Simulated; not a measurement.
# Ca3O6H6, PBEsol: a self-consistent calculation at fixed positions

Program: an electronic-structure code (development build), plane waves with its own PAW datasets. The cell is a slab in vacuum. It was generated, and needn't be a real material.

## Input

Lengths are in Å, energies in eV and positions fractional. Keys for the starting density, mixing and convergence are left out.

```yaml
crystal:
  lattice:
    - [3.496246, 0.0, 0.0]
    - [0.198177, 4.878812, 0.0]
    - [0.0, 0.0, 25.58945509]
  atoms:
    - { symbol: Ca, position: [0.772363, 0.98426, 0.37626361] }
    - { symbol: Ca, position: [0.274092, 0.962104, 0.50103947] }
    - { symbol: Ca, position: [0.795626, 0.951365, 0.62443267] }
    - { symbol: O, position: [0.24919, 0.74217, 0.33388899] }
    - { symbol: O, position: [0.780068, 0.718373, 0.45893743] }
    - { symbol: O, position: [0.292409, 0.702556, 0.58582613] }
    - { symbol: O, position: [0.260927, 0.231634, 0.41709526] }
    - { symbol: O, position: [0.790543, 0.207031, 0.54267827] }
    - { symbol: O, position: [0.313391, 0.176886, 0.66783193] }
    - { symbol: H, position: [0.244981, 0.546006, 0.33216807] }
    - { symbol: H, position: [0.774619, 0.51659, 0.4596097] }
    - { symbol: H, position: [0.298715, 0.487125, 0.58527391] }
    - { symbol: H, position: [0.275783, 0.427458, 0.41615112] }
    - { symbol: H, position: [0.787719, 0.416912, 0.54163385] }
    - { symbol: H, position: [0.314353, 0.378625, 0.66749579] }
kpoints:
  mp_grid: { grid: [5, 4, 1], shift: [0.5, 0.5, 0.0] }
magnetization:
  spin_polarized: false
scf:
  occupations: { method: fermi_dirac }
  lower_state_search: "off"
hamiltonian:
  pseudopotentials: { kind: paw }
  xc: pbesol
efield:
  axis: 3
  dipole_correction: true
basis:
  ecutwfc: 420
```

## Result

- Free energy: -8851.5882 eV per cell, -590.1059 eV per atom (its zero depends on the PAW datasets)
- Energy extrapolated to zero smearing: -8851.5882 eV per cell
- Valence electrons: 72
- k-points at the start of the run: 10
- Spin: not polarised

Electrons near each atom are the smooth valence density's integral over a sphere (radii in Å: Ca 1.40, O 0.95, H 0.66). The spheres may overlap, only waves up to 11 Å⁻¹ are summed, and the values aren't ionic charges.

| Atom | Electrons |
|---|---|
| Ca 1 | 8.51 |
| Ca 2 | 8.54 |
| Ca 3 | 8.56 |
| O 4 | 5.80 |
| O 5 | 5.80 |
| O 6 | 5.75 |
| O 7 | 5.83 |
| O 8 | 5.77 |
| O 9 | 5.77 |
| H 10 | 1.07 |
| H 11 | 1.00 |
| H 12 | 0.85 |
| H 13 | 1.07 |
| H 14 | 0.91 |
| H 15 | 1.01 |

Long-wave Fourier components of the smooth valence density, as its integral over the cell times exp(-iG·r), in electrons:

| h k l | d, Å | Re | Im |
|---|---|---|---|
| 0 0 1 | 25.590 | -56.3 | 0.30 |
| 0 0 2 | 12.795 | 21.4 | -0.29 |
| 0 0 3 | 8.530 | 7.72 | 0.03 |
| 0 0 4 | 6.397 | -15.1 | 0.17 |
| 0 0 5 | 5.118 | 5.09 | -0.14 |
| 0 1 0 | 4.879 | 20.0 | 4.38 |
| 0 1 1 | 4.793 | -9.04 | -1.44 |
| 0 1 -1 | 4.793 | -21.7 | -5.38 |
| 0 1 2 | 4.559 | 0.52 | -0.46 |
| 0 1 -2 | 4.559 | 9.27 | 2.78 |
| 0 0 6 | 4.265 | 6.39 | 0.03 |
| 0 1 3 | 4.235 | 0.04 | 0.25 |
| 0 1 -3 | 4.235 | 8.53 | 1.54 |
| 0 1 4 | 3.879 | 2.90 | 0.70 |

This state isn't known to be the ground state.
